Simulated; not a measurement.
# CHf, a composed functional with spin-orbit coupling: a self-consistent calculation at fixed positions

Program: an electronic-structure code (development build), plane waves with its own PAW datasets. The cell matches entry 9008641 of the Crystallography Open Database, at 1.106 times its volume per atom.

## Input

Lengths are in Å, energies in eV and positions fractional. Keys for the starting density, mixing and convergence are left out.

```yaml
crystal:
  lattice:
    - [0.0, 2.30511, 2.30511]
    - [2.30511, 0.0, 2.30511]
    - [2.30511, 2.30511, 0.0]
  atoms:
    - { symbol: C, position: [0.0, 0.0, 0.0] }
    - { symbol: Hf, position: [0.5, 0.5, 0.5] }
kpoints:
  mp_grid: { grid: [4, 4, 4], shift: [0, 0, 0] }
magnetization:
  noncollinear: true
  spin_orbit: true
scf:
  occupations: { method: fermi_dirac }
hamiltonian:
  pseudopotentials: { kind: paw_fr }
  xc:
    exchange: pbe
    correlation: pbe
    exx: [{ coeff: 0.322, omega: 0.504 }, { coeff: 0.061 }]
basis:
  ecutwfc: 420
```

## Result

The hybrid ran on the mesh above. Its free energy and density were then corrected to a 7×7×7 mesh, by adding the change that a PBE run showed between the two meshes.

- Free energy: -15971.2519 eV per cell, -7985.6260 eV per atom (its zero depends on the PAW datasets)
- Valence electrons: 30
- k-points at the start of the run: 8
- Spin: spinor wavefunctions, with every site's spin moment under 0.01 μB

Electrons near each atom are the smooth valence density's integral over a sphere (radii in Å: C 1.06, Hf 1.40). The spheres may overlap, only waves up to 11 Å⁻¹ are summed, and the values aren't ionic charges.

| Atom | Electrons |
|---|---|
| C 1 | 3.96 |
| Hf 2 | 24.30 |

Long-wave Fourier components of the smooth valence density, as its integral over the cell times exp(-iG·r), in electrons:

| h k l | d, Å | Re | Im |
|---|---|---|---|
| 0 0 1 | 2.662 | -13.8 | 0.00 |
| 0 1 0 | 2.662 | -13.8 | 0.00 |
| 1 0 0 | 2.662 | -13.8 | 0.00 |
| 1 1 1 | 2.662 | -13.8 | 0.00 |
| 0 1 1 | 2.305 | 15.8 | 0.00 |
| 1 0 1 | 2.305 | 15.8 | 0.00 |
| 1 1 0 | 2.305 | 15.8 | 0.00 |
| 0 1 -1 | 1.630 | 9.68 | 0.00 |
| 1 0 -1 | 1.630 | 9.68 | 0.00 |
| 1 1 2 | 1.630 | 9.68 | 0.00 |
| 1 -1 0 | 1.630 | 9.68 | 0.00 |
| 1 2 1 | 1.630 | 9.68 | 0.00 |
| 2 1 1 | 1.630 | 9.68 | 0.00 |
| 0 1 2 | 1.390 | -6.43 | 0.00 |

This state isn't known to be the ground state.
